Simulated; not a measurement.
# Ce4Pd4Sb4, a composed functional +U: a self-consistent calculation at fixed positions

Program: an electronic-structure code (development build), plane waves with its own PAW datasets. The cell is a known structure type with other elements put in, at an estimated volume. It was generated, and needn't be a real material.

## Input

Lengths are in Å, energies in eV and positions fractional. Keys for the starting density, mixing and convergence are left out.

```yaml
crystal:
  lattice:
    - [7.45434, 0.0, 0.0]
    - [0.0, 4.642, 0.0]
    - [0.0, 0.0, 7.898536]
  atoms:
    - { symbol: Ce, position: [0.01156, 0.25, 0.69966] }
    - { symbol: Ce, position: [0.48844, 0.75, 0.19966] }
    - { symbol: Ce, position: [0.51156, 0.25, 0.80034] }
    - { symbol: Ce, position: [0.98844, 0.75, 0.30034] }
    - { symbol: Pd, position: [0.30272, 0.25, 0.41656] }
    - { symbol: Pd, position: [0.19728, 0.75, 0.91656] }
    - { symbol: Pd, position: [0.80272, 0.25, 0.08344] }
    - { symbol: Pd, position: [0.69728, 0.75, 0.58344] }
    - { symbol: Sb, position: [0.18919, 0.25, 0.08955] }
    - { symbol: Sb, position: [0.31081, 0.75, 0.58955] }
    - { symbol: Sb, position: [0.68919, 0.25, 0.41045] }
    - { symbol: Sb, position: [0.81081, 0.75, 0.91045] }
kpoints:
  mp_grid: { grid: [3, 4, 3], shift: [0.0, 0.5, 0.5] }
magnetization:
  spin_polarized: false
scf:
  occupations: { method: fermi_dirac }
hamiltonian:
  pseudopotentials: { kind: paw }
  xc: { exchange: r2scan, correlation: pbesol }
  hubbard:
    projectors: atomic
    sites:
      - { species: Ce, l: f, u: 6.93, j: 0.9 }
      - { species: Pd, l: d, u: 3.29, j: 0.42 }
basis:
  ecutwfc: 500
```

## Result

- Free energy: -80410.8260 eV per cell, -6700.9022 eV per atom (its zero depends on the PAW datasets)
- Energy extrapolated to zero smearing: -80410.5236 eV per cell
- Valence electrons: 180
- k-points at the start of the run: 8
- Spin: not polarised

Electrons near each atom are the smooth valence density's integral over a sphere (radii in Å: Ce 1.40, Pd 1.40, Sb 1.40). The spheres may overlap, only waves up to 11 Å⁻¹ are summed, and the values aren't ionic charges.

| Atom | Electrons |
|---|---|
| Ce 1 | 9.27 |
| Ce 2 | 9.27 |
| Ce 3 | 9.27 |
| Ce 4 | 9.27 |
| Pd 5 | 17.52 |
| Pd 6 | 17.52 |
| Pd 7 | 17.52 |
| Pd 8 | 17.52 |
| Sb 9 | 13.35 |
| Sb 10 | 13.35 |
| Sb 11 | 13.35 |
| Sb 12 | 13.35 |

Eigenvalues of the Hubbard occupation matrices (for one spin):

- Ce 1 4f: 0.01 0.01 0.01 0.01 0.01 0.01 0.46
- Ce 2 4f: 0.01 0.01 0.01 0.01 0.01 0.01 0.46
- Ce 3 4f: 0.01 0.01 0.01 0.01 0.01 0.01 0.46
- Ce 4 4f: 0.01 0.01 0.01 0.01 0.01 0.01 0.46
- Pd 5 4d: 0.97 0.97 0.97 0.98 0.98
- Pd 6 4d: 0.97 0.97 0.97 0.98 0.98
- Pd 7 4d: 0.97 0.97 0.97 0.98 0.98
- Pd 8 4d: 0.97 0.97 0.97 0.98 0.98

Long-wave Fourier components of the smooth valence density, as the integral over the cell of the density times exp(-iG·r), in electrons:

| h k l | d, Å | Re | Im |
|---|---|---|---|
| 1 0 1 | 5.421 | 22.8 | 0.00 |
| 1 0 -1 | 5.421 | 22.8 | 0.00 |
| 0 1 1 | 4.002 | -26.2 | 0.00 |
| 0 1 -1 | 4.002 | 26.2 | 0.00 |
| 0 0 2 | 3.949 | 25.3 | 0.00 |
| 2 0 0 | 3.727 | -48.7 | 0.00 |
| 1 1 1 | 3.526 | 11.9 | 0.00 |
| 1 1 -1 | 3.526 | 11.9 | 0.00 |
| 1 -1 1 | 3.526 | -11.9 | 0.00 |
| 1 -1 -1 | 3.526 | -11.9 | 0.00 |
| 1 0 2 | 3.490 | 8.23 | 0.00 |
| 1 0 -2 | 3.490 | -8.23 | 0.00 |
| 2 0 1 | 3.371 | 4.25 | 0.00 |
| 2 0 -1 | 3.371 | -4.25 | 0.00 |

This state isn't known to be the ground state. Spin polarisation was switched off, and a magnetic state may lie much lower.
